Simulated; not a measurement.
# La2O2I2, PBE: a self-consistent calculation at fixed positions

Program: an electronic-structure code (development build), plane waves with its own PAW datasets. The cell is a known structure type with other elements put in, at an estimated volume. It was generated, and needn't be a real material.

## Input

Lengths are in Å, energies in eV and positions fractional. Keys for the starting density, mixing and convergence are left out.

```yaml
crystal:
  lattice:
    - [4.21339, 0.0, 0.0]
    - [0.0, 4.21339, 0.0]
    - [0.0, 0.0, 9.557786]
  atoms:
    - { symbol: La, position: [0.0, 0.5, 0.13] }
    - { symbol: La, position: [0.5, 0.0, 0.87] }
    - { symbol: O, position: [0.0, 0.0, 0.0] }
    - { symbol: O, position: [0.5, 0.5, 0.0] }
    - { symbol: I, position: [0.0, 0.5, 0.67] }
    - { symbol: I, position: [0.5, 0.0, 0.33] }
kpoints:
  mp_grid: { grid: [4, 4, 2], shift: [0.5, 0.5, 0.5] }
magnetization:
  spin_polarized: false
scf:
  occupations: { method: fermi_dirac, width: 0.0262 }
  lower_state_search: "off"
hamiltonian:
  pseudopotentials: { kind: paw }
  xc: pbe
basis:
  ecutwfc: 420
```

## Result

- Free energy: -28672.6091 eV per cell, -4778.7682 eV per atom (its zero depends on the PAW datasets)
- Energy extrapolated to zero smearing: -28672.6091 eV per cell
- Valence electrons: 68
- k-points at the start of the run: 3
- Spin: not polarised

Electrons near each atom are the smooth valence density's integral over a sphere (radii in Å: La 1.40, O 0.95, I 1.40). The spheres may overlap, only waves up to 11 Å⁻¹ are summed, and the values aren't ionic charges.

| Atom | Electrons |
|---|---|
| La 1 | 8.17 |
| La 2 | 8.17 |
| O 3 | 5.66 |
| O 4 | 5.66 |
| I 5 | 15.12 |
| I 6 | 15.12 |

Long-wave Fourier components of the smooth valence density, as its integral over the cell times exp(-iG·r), in electrons:

| h k l | d, Å | Re | Im |
|---|---|---|---|
| 0 0 1 | 9.558 | 9.60 | 0.00 |
| 0 0 2 | 4.779 | -4.35 | 0.00 |
| 0 1 1 | 3.855 | 0.00 | -13.2 |
| 0 1 -1 | 3.855 | 0.00 | 13.2 |
| 1 0 1 | 3.855 | 0.00 | 13.2 |
| 1 0 -1 | 3.855 | 0.00 | -13.2 |
| 0 0 3 | 3.186 | 23.8 | 0.00 |
| 0 1 2 | 3.160 | 0.00 | 26.6 |
| 0 1 -2 | 3.160 | 0.00 | -26.6 |
| 1 0 2 | 3.160 | 0.00 | -26.6 |
| 1 0 -2 | 3.160 | 0.00 | 26.6 |
| 1 1 0 | 2.979 | -18.9 | 0.00 |
| 1 -1 0 | 2.979 | -18.9 | 0.00 |
| 1 1 1 | 2.844 | 13.0 | 0.00 |

This state isn't known to be the ground state.
